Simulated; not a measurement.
# BaSm2CoO5, LDA +U: a self-consistent calculation at fixed positions

Program: an electronic-structure code (development build), plane waves with its own PAW datasets. The cell is strained, with displaced atoms. It was generated, and needn't be a real material.

## Input

Lengths are in Å, energies in eV and positions fractional. Keys for the starting density, mixing and convergence are left out.

```yaml
crystal:
  lattice:
    - [-0.000879, 5.787218, 0.02124]
    - [3.719662, -0.000564, 0.000159]
    - [1.859146, 2.872272, -5.727817]
  atoms:
    - { symbol: Ba, position: [0.01039, 0.953808, 0.010625], spin: 0.0 }
    - { symbol: Sm, position: [0.677008, 0.183713, 0.620447], spin: 5.0 }
    - { symbol: Sm, position: [0.264254, 0.886931, 0.404037], spin: -5.0 }
    - { symbol: Co, position: [0.503852, 0.439841, 0.990385], spin: 3.0 }
    - { symbol: O, position: [0.521541, 0.023706, 0.975627], spin: 0.0 }
    - { symbol: O, position: [0.090857, 0.341971, 0.334333], spin: 0.0 }
    - { symbol: O, position: [0.553414, 0.343627, 0.335159], spin: 0.0 }
    - { symbol: O, position: [0.912372, 0.709986, 0.702653], spin: 0.0 }
    - { symbol: O, position: [0.403961, 0.646862, 0.679044], spin: 0.0 }
kpoints:
  mp_grid: { grid: [4, 5, 3], shift: [0.5, 0.5, 0.0] }
magnetization:
  spin_polarized: true
scf:
  occupations: { method: fermi_dirac }
hamiltonian:
  pseudopotentials: { kind: paw }
  xc: lda
  hubbard:
    projectors: all-electron-ortho-atomic
    sites:
      - { species: Co, l: d, u_eff: 5.99 }
      - { species: Sm, l: f, u_eff: 5.31 }
      - { species: O, l: p, u_eff: 0.0 }
    v: [{ species: [Co, O], l: [d, p], v: 1.05, r_cut: 1.895 }]
basis:
  ecutwfc: 420
```

## Result

- Free energy: -29718.2873 eV per cell, -3302.0319 eV per atom (its zero depends on the PAW datasets)
- Energy extrapolated to zero smearing: -29718.2873 eV per cell
- Valence electrons: 89
- k-points at the start of the run: 30
- Spin: collinear
- Total spin moment of the cell: about 3.0 μB

Electrons near each atom are the smooth valence density's integral over a sphere (radii in Å: Ba 1.40, Sm 1.40, Co 1.39, O 0.95). The spheres may overlap, only waves up to 11 Å⁻¹ are summed, and the values aren't ionic charges. The spin moments are the program's own, from other spheres that don't overlap.

| Atom | Electrons | Spin moment, μB |
|---|---|---|
| Ba 1 | 7.36 | 0.00 |
| Sm 2 | 14.09 | 4.74 |
| Sm 3 | 14.23 | -4.69 |
| Co 4 | 17.59 | 2.07 |
| O 5 | 6.02 | 0.09 |
| O 6 | 5.73 | 0.06 |
| O 7 | 5.65 | 0.07 |
| O 8 | 5.69 | 0.06 |
| O 9 | 5.65 | 0.06 |

Long-wave Fourier components of the smooth valence density, as its integral over the cell times exp(-iG·r), in electrons:

| h k l | d, Å | Re | Im |
|---|---|---|---|
| 0 0 1 | 5.738 | -2.20 | 3.62 |
| 1 0 0 | 5.183 | -21.0 | -2.00 |
| 1 0 1 | 5.152 | -23.8 | -0.54 |
| 0 1 0 | 3.538 | -1.43 | -6.56 |
| 0 1 1 | 3.538 | -13.0 | -3.02 |
| 1 0 -1 | 3.202 | 2.69 | 6.46 |
| 1 0 2 | 3.181 | 2.10 | -1.86 |
| 1 -1 0 | 3.130 | -2.32 | -12.7 |
| 1 1 1 | 3.129 | -8.56 | 8.81 |
| 2 0 1 | 2.894 | 18.3 | 3.06 |
| 0 0 2 | 2.869 | 12.0 | 3.70 |
| 1 -1 -1 | 2.752 | 21.5 | 0.22 |
| 1 1 0 | 2.752 | 20.1 | 8.10 |
| 1 -1 1 | 2.743 | 16.4 | -3.53 |

This state isn't known to be the ground state. An open f shell has many self-consistent states, and a run often ends in a higher one.
